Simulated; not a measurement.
# S4GaInCd, PBE: a self-consistent calculation at fixed positions

Program: an electronic-structure code (development build), plane waves with its own PAW datasets. The cell is strained, with displaced atoms. It was generated, and needn't be a real material.

## Input

Lengths are in Å, energies in eV and positions fractional. Keys for the starting density, mixing and convergence are left out.

```yaml
crystal:
  lattice:
    - [4.03109, -0.03953, -0.035244]
    - [-2.049779, 3.584357, -0.011274]
    - [-0.114555, -0.108452, 12.693358]
  atoms:
    - { symbol: S, position: [0.98292, 0.947614, 0.352689] }
    - { symbol: S, position: [0.312899, 0.710675, 0.089379] }
    - { symbol: Ga, position: [0.333755, 0.658523, 0.293451] }
    - { symbol: In, position: [0.272405, 0.651636, 0.803373] }
    - { symbol: Cd, position: [0.014768, 0.05826, 0.533448] }
    - { symbol: S, position: [0.628662, 0.259653, 0.925849] }
    - { symbol: S, position: [0.405438, 0.658777, 0.612908] }
kpoints:
  mp_grid: { grid: [5, 5, 2], shift: [0.5, 0.0, 0.5] }
magnetization:
  spin_polarized: false
scf:
  occupations: { method: fermi_dirac }
  lower_state_search: "off"
hamiltonian:
  pseudopotentials: { kind: paw }
  xc: pbe
basis:
  ecutwfc: 420
```

## Result

- Free energy: -21243.8041 eV per cell, -3034.8292 eV per atom (its zero depends on the PAW datasets)
- Energy extrapolated to zero smearing: -21243.7459 eV per cell
- Valence electrons: 70
- k-points at the start of the run: 25
- Spin: not polarised

Electrons near each atom are the smooth valence density's integral over a sphere (radii in Å: S 1.32, Ga 1.40, In 1.40, Cd 1.40). The spheres may overlap, only waves up to 11 Å⁻¹ are summed, and the values aren't ionic charges.

| Atom | Electrons |
|---|---|
| S 1 | 5.43 |
| S 2 | 4.91 |
| Ga 3 | 11.86 |
| In 4 | 11.31 |
| Cd 5 | 18.94 |
| S 6 | 5.00 |
| S 7 | 5.45 |

Long-wave Fourier components of the smooth valence density, as its integral over the cell times exp(-iG·r), in electrons:

| h k l | d, Å | Re | Im |
|---|---|---|---|
| 0 0 1 | 12.691 | -16.0 | 2.33 |
| 0 0 2 | 6.345 | 2.30 | 4.84 |
| 0 0 3 | 4.230 | -7.46 | 13.4 |
| 0 1 0 | 3.564 | 3.89 | 13.7 |
| 1 -1 0 | 3.538 | 2.06 | 20.7 |
| 1 0 0 | 3.479 | 5.66 | -20.2 |
| 0 1 -1 | 3.446 | -19.4 | 2.14 |
| 0 1 1 | 3.416 | -10.1 | 2.21 |
| 1 -1 -1 | 3.415 | -21.7 | -5.94 |
| 1 -1 1 | 3.401 | -18.7 | -7.49 |
| 1 0 -1 | 3.376 | -14.8 | -0.29 |
| 1 0 1 | 3.335 | -16.9 | 3.58 |
| 0 0 4 | 3.173 | 7.24 | -28.2 |
| 0 1 -2 | 3.130 | 22.1 | -10.3 |

This state isn't known to be the ground state.
